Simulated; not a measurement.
# Te8Ni12, a composed functional: a self-consistent calculation at fixed positions

Program: an electronic-structure code (development build), plane waves with its own PAW datasets. The cell is disordered. It was generated, and needn't be a real material.

## Input

Lengths are in Å, energies in eV and positions fractional. Keys for the starting density, mixing and convergence are left out.

```yaml
crystal:
  lattice:
    - [7.99211, 2.201522, 1.089763]
    - [-0.946376, 6.644485, -1.616023]
    - [0.173905, -0.40935, 7.222148]
  atoms:
    - { symbol: Te, position: [0.966783, 0.596638, 0.833747] }
    - { symbol: Te, position: [0.421093, 0.781514, 0.436114] }
    - { symbol: Te, position: [0.666825, 0.814055, 0.022121] }
    - { symbol: Te, position: [0.562221, 0.451827, 0.681099] }
    - { symbol: Ni, position: [0.987974, 0.534757, 0.442412] }
    - { symbol: Ni, position: [0.153655, 0.60366, 0.104258] }
    - { symbol: Ni, position: [0.256999, 0.57941, 0.626521] }
    - { symbol: Ni, position: [0.465146, 0.545036, 0.070043] }
    - { symbol: Te, position: [0.593105, 0.216362, 0.270853] }
    - { symbol: Te, position: [0.151067, 0.978128, 0.748001] }
    - { symbol: Te, position: [0.328933, 0.196023, 0.555028] }
    - { symbol: Te, position: [0.999436, 0.192748, 0.133348] }
    - { symbol: Ni, position: [0.335397, 0.89939, 0.007374] }
    - { symbol: Ni, position: [0.867702, 0.80505, 0.286883] }
    - { symbol: Ni, position: [0.836828, 0.952917, 0.75515] }
    - { symbol: Ni, position: [0.756254, 0.339413, 0.977856] }
    - { symbol: Ni, position: [0.631604, 0.037462, 0.55386] }
    - { symbol: Ni, position: [0.132514, 0.973941, 0.345652] }
    - { symbol: Ni, position: [0.278908, 0.330027, 0.246142] }
    - { symbol: Ni, position: [0.875444, 0.255308, 0.598916] }
kpoints:
  mp_grid: { grid: [3, 3, 3], shift: [0.0, 0.5, 0.0] }
magnetization:
  spin_polarized: false
scf:
  occupations: { method: fermi_dirac, width: 0.0117 }
  lower_state_search: "off"
hamiltonian:
  pseudopotentials: { kind: paw }
  xc: { exchange: { slater: 0.65, rpbe: 0.35 }, correlation: vwn5 }
basis:
  ecutwfc: 420
```

## Result

- Free energy: -124940.1576 eV per cell, -6247.0079 eV per atom (its zero depends on the PAW datasets)
- Energy extrapolated to zero smearing: -124940.1502 eV per cell
- Valence electrons: 344
- k-points at the start of the run: 14
- Spin: not polarised

Electrons near each atom are the smooth valence density's integral over a sphere (radii in Å: Te 1.40, Ni 1.38). The spheres may overlap, only waves up to 11 Å⁻¹ are summed, and the values aren't ionic charges.

| Atom | Electrons |
|---|---|
| Te 1 | 14.18 |
| Te 2 | 14.22 |
| Te 3 | 14.20 |
| Te 4 | 14.17 |
| Ni 5 | 17.31 |
| Ni 6 | 17.34 |
| Ni 7 | 17.66 |
| Ni 8 | 17.50 |
| Te 9 | 14.18 |
| Te 10 | 14.24 |
| Te 11 | 14.38 |
| Te 12 | 14.10 |
| Ni 13 | 17.25 |
| Ni 14 | 17.32 |
| Ni 15 | 17.42 |
| Ni 16 | 17.38 |
| Ni 17 | 17.56 |
| Ni 18 | 17.44 |
| Ni 19 | 17.43 |
| Ni 20 | 17.37 |

Long-wave Fourier components of the smooth valence density, as its integral over the cell times exp(-iG·r), in electrons:

| h k l | d, Å | Re | Im |
|---|---|---|---|
| 1 0 0 | 8.200 | 15.5 | -11.1 |
| 0 0 1 | 6.817 | -11.2 | -12.9 |
| 0 1 0 | 6.539 | -0.35 | 2.69 |
| 1 0 1 | 5.755 | -30.7 | 11.0 |
| 0 1 -1 | 5.673 | -17.8 | 17.9 |
| 1 1 0 | 5.500 | 21.6 | 21.2 |
| 1 0 -1 | 4.846 | 19.4 | 5.77 |
| 1 -1 0 | 4.797 | -16.2 | 9.24 |
| 1 -1 1 | 4.717 | 6.23 | -14.9 |
| 1 1 -1 | 4.616 | 12.3 | -44.8 |
| 0 1 1 | 4.126 | -17.4 | 23.8 |
| 2 0 0 | 4.100 | -14.3 | 13.9 |
| 1 1 1 | 4.009 | 24.4 | -2.62 |
| 2 0 1 | 3.818 | -24.5 | -21.3 |

This state isn't known to be the ground state.
